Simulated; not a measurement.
# Hf4Au2, PBE: a self-consistent calculation at fixed positions

Program: an electronic-structure code (development build), plane waves with its own PAW datasets. The cell is disordered. It was generated, and needn't be a real material.

## Input

Lengths are in Å, energies in eV and positions fractional. Keys for the starting density, mixing and convergence are left out.

```yaml
crystal:
  lattice:
    - [4.518653, -0.020585, 0.151898]
    - [0.061439, 5.562432, -0.49013]
    - [0.241338, -1.224696, 5.48055]
  atoms:
    - { symbol: Hf, position: [0.640802, 0.494801, 0.367728] }
    - { symbol: Hf, position: [0.700164, 0.926022, 0.155022] }
    - { symbol: Hf, position: [0.211992, 0.206366, 0.013569] }
    - { symbol: Hf, position: [0.104232, 0.573475, 0.736179] }
    - { symbol: Au, position: [0.740173, 0.060048, 0.717238] }
    - { symbol: Au, position: [0.176726, 0.8547, 0.408645] }
kpoints:
  mp_grid: { grid: [4, 4, 4], shift: [0.0, 0.0, 0.0] }
magnetization:
  spin_polarized: false
scf:
  occupations: { method: fermi_dirac }
  lower_state_search: "off"
hamiltonian:
  pseudopotentials: { kind: paw }
  xc: pbe
basis:
  ecutwfc: 420
```

## Result

- Free energy: -89182.2399 eV per cell, -14863.7067 eV per atom (its zero depends on the PAW datasets)
- Energy extrapolated to zero smearing: -89182.1205 eV per cell
- Valence electrons: 142
- k-points at the start of the run: 36
- Spin: not polarised

Electrons near each atom are the smooth valence density's integral over a sphere (radii in Å: Hf 1.40, Au 1.40). The spheres may overlap, only waves up to 11 Å⁻¹ are summed, and the values aren't ionic charges.

| Atom | Electrons |
|---|---|
| Hf 1 | 23.99 |
| Hf 2 | 24.09 |
| Hf 3 | 24.00 |
| Hf 4 | 23.91 |
| Au 5 | 18.02 |
| Au 6 | 18.05 |

Long-wave Fourier components of the smooth valence density, as its integral over the cell times exp(-iG·r), in electrons:

| h k l | d, Å | Re | Im |
|---|---|---|---|
| 0 0 1 | 5.340 | 1.07 | -7.74 |
| 0 1 0 | 5.321 | 8.48 | 4.48 |
| 0 1 -1 | 4.516 | 13.7 | -13.6 |
| 1 0 0 | 4.506 | 7.64 | 4.68 |
| 1 0 1 | 3.591 | 19.9 | 14.8 |
| 1 1 0 | 3.487 | -8.64 | 16.9 |
| 1 -1 0 | 3.392 | 3.37 | 6.57 |
| 1 0 -1 | 3.313 | -12.9 | -33.3 |
| 0 1 1 | 3.302 | 25.9 | -30.4 |
| 1 -1 1 | 3.264 | 3.00 | -6.03 |
| 1 1 -1 | 3.120 | -11.7 | 13.3 |
| 1 1 1 | 2.754 | -62.6 | -1.56 |
| 0 1 -2 | 2.743 | 11.7 | 7.89 |
| 0 2 -1 | 2.736 | -55.9 | -7.95 |

This state isn't known to be the ground state.
